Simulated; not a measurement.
# Tb2N2, r2SCAN +U: a self-consistent calculation at fixed positions

Program: an electronic-structure code (development build), plane waves with its own PAW datasets. The cell is disordered. It was generated, and needn't be a real material.

## Input

Lengths are in Å, energies in eV and positions fractional. Keys for the starting density, mixing and convergence are left out.

```yaml
crystal:
  lattice:
    - [3.479812, 0.030497, -0.172918]
    - [-0.200637, 4.005616, -0.677434]
    - [0.541884, 0.461753, 4.311486]
  atoms:
    - { symbol: Tb, position: [0.895399, 0.630632, 0.120789] }
    - { symbol: Tb, position: [0.371043, 0.165918, 0.473882] }
    - { symbol: "N", position: [0.095434, 0.670071, 0.612641] }
    - { symbol: "N", position: [0.798537, 0.089414, 0.847004] }
kpoints:
  mp_grid: { grid: [5, 5, 4], shift: [0.0, 0.0, 0.5] }
magnetization:
  spin_polarized: false
scf:
  occupations: { method: fermi_dirac }
hamiltonian:
  pseudopotentials: { kind: paw }
  xc: r2scan
  hubbard:
    projectors: all-electron-ortho-atomic
    sites: [{ species: Tb, l: f, u_eff: 3.95 }]
basis:
  ecutwfc: 500
```

## Result

- Free energy: -20672.2662 eV per cell, -5168.0665 eV per atom (its zero depends on the PAW datasets)
- Energy extrapolated to zero smearing: -20672.2400 eV per cell
- Valence electrons: 48
- k-points at the start of the run: 50
- Spin: not polarised

Electrons near each atom are the smooth valence density's integral over a sphere (radii in Å: Tb 1.40, N 1.02). The spheres may overlap, only waves up to 11 Å⁻¹ are summed, and the values aren't ionic charges.

| Atom | Electrons |
|---|---|
| Tb 1 | 17.07 |
| Tb 2 | 17.01 |
| N 3 | 4.83 |
| N 4 | 4.72 |

Eigenvalues of the Hubbard occupation matrices (for one spin):

- Tb 1 4f: 0.01 0.02 0.05 0.99 0.99 1.00 1.00
- Tb 2 4f: 0.02 0.02 0.05 0.99 0.99 1.00 1.00

Long-wave Fourier components of the smooth valence density, as the integral over the cell of the density times exp(-iG·r), in electrons:

| h k l | d, Å | Re | Im |
|---|---|---|---|
| 0 0 1 | 4.348 | -4.57 | -5.92 |
| 0 1 0 | 4.057 | -1.03 | -0.38 |
| 1 0 0 | 3.473 | 5.66 | 0.03 |
| 0 1 -1 | 3.066 | -12.4 | 6.80 |
| 0 1 1 | 2.876 | -4.52 | 17.7 |
| 1 0 1 | 2.817 | 14.2 | 13.8 |
| 1 -1 0 | 2.675 | -1.76 | -18.9 |
| 1 0 -1 | 2.621 | 9.66 | 17.1 |
| 1 1 0 | 2.603 | -17.5 | 9.00 |
| 1 -1 1 | 2.386 | -11.0 | 2.55 |
| 1 1 1 | 2.248 | 1.53 | 7.16 |
| 1 1 -1 | 2.220 | 4.44 | -10.9 |
| 1 -1 -1 | 2.184 | 6.91 | 5.86 |
| 0 0 2 | 2.174 | 8.11 | -5.74 |

A later search on this cell and these settings reached a state 1.3 meV per atom lower, so the state above isn't the ground state. Spin polarisation was switched off, and a magnetic state may lie much lower.
